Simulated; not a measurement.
# H2Cl2Lu2, Hartree-Fock: a self-consistent calculation at fixed positions

Program: an electronic-structure code (development build), plane waves with its own PAW datasets. The cell is a known structure type with other elements put in, then strained and with its atoms displaced. It was generated, and needn't be a real material.

## Input

Lengths are in Å, energies in eV and positions fractional. Keys for the starting density, mixing and convergence are left out.

```yaml
crystal:
  lattice:
    - [1.814839, 3.377559, 0.124349]
    - [-1.818738, 3.37981, 0.04981]
    - [-1.635101, 1.373318, 9.028319]
  atoms:
    - { symbol: H, position: [0.20043, 0.648634, 0.582995] }
    - { symbol: H, position: [0.772508, 0.389493, 0.398697] }
    - { symbol: Cl, position: [0.419167, 0.276696, 0.177738] }
    - { symbol: Cl, position: [0.548036, 0.764459, 0.839294] }
    - { symbol: Lu, position: [0.144629, 0.802819, 0.380348] }
    - { symbol: Lu, position: [0.935334, 0.165473, 0.644737] }
kpoints:
  mp_grid: { grid: [4, 4, 1], shift: [0, 0, 0] }
magnetization:
  spin_polarized: false
scf:
  occupations: { method: cold, width: 0.1184 }
hamiltonian:
  pseudopotentials: { kind: paw }
  xc: hf
basis:
  ecutwfc: 420
```

## Result

The hybrid ran on the mesh above. Its free energy and density were then corrected to a 6×6×2 mesh, by adding the change that a PBE run showed between the two meshes.

- Free energy: -31385.1110 eV per cell, -5230.8518 eV per atom (its zero depends on the PAW datasets)
- Valence electrons: 66
- k-points at the start of the run: 10
- Spin: not polarised

Electrons near each atom are the smooth valence density's integral over a sphere (radii in Å: H 0.66, Cl 1.28, Lu 1.40). The spheres may overlap, only waves up to 11 Å⁻¹ are summed, and the values aren't ionic charges.

| Atom | Electrons |
|---|---|
| H 1 | 0.83 |
| H 2 | 0.79 |
| Cl 3 | 6.30 |
| Cl 4 | 6.32 |
| Lu 5 | 22.87 |
| Lu 6 | 22.78 |

Long-wave Fourier components of the smooth valence density, as its integral over the cell times exp(-iG·r), in electrons:

| h k l | d, Å | Re | Im |
|---|---|---|---|
| 0 0 1 | 9.022 | -27.1 | 2.01 |
| 0 0 2 | 4.511 | -8.02 | 1.17 |
| 1 1 0 | 3.328 | 29.5 | -4.83 |
| 1 1 1 | 3.316 | -5.19 | 1.67 |
| 1 0 0 | 3.195 | 20.3 | -7.72 |
| 0 1 1 | 3.176 | 7.04 | 1.52 |
| 0 1 0 | 3.123 | 13.4 | 1.64 |
| 1 0 -1 | 3.067 | -4.54 | 0.41 |
| 0 0 3 | 3.007 | 19.6 | -5.20 |
| 1 0 1 | 2.959 | -36.4 | 10.6 |
| 1 1 -1 | 2.958 | -38.7 | 2.19 |
| 1 1 2 | 2.935 | -9.36 | 4.86 |
| 0 1 2 | 2.882 | -36.0 | 3.07 |
| 0 1 -1 | 2.769 | -24.0 | -6.28 |

This state isn't known to be the ground state.
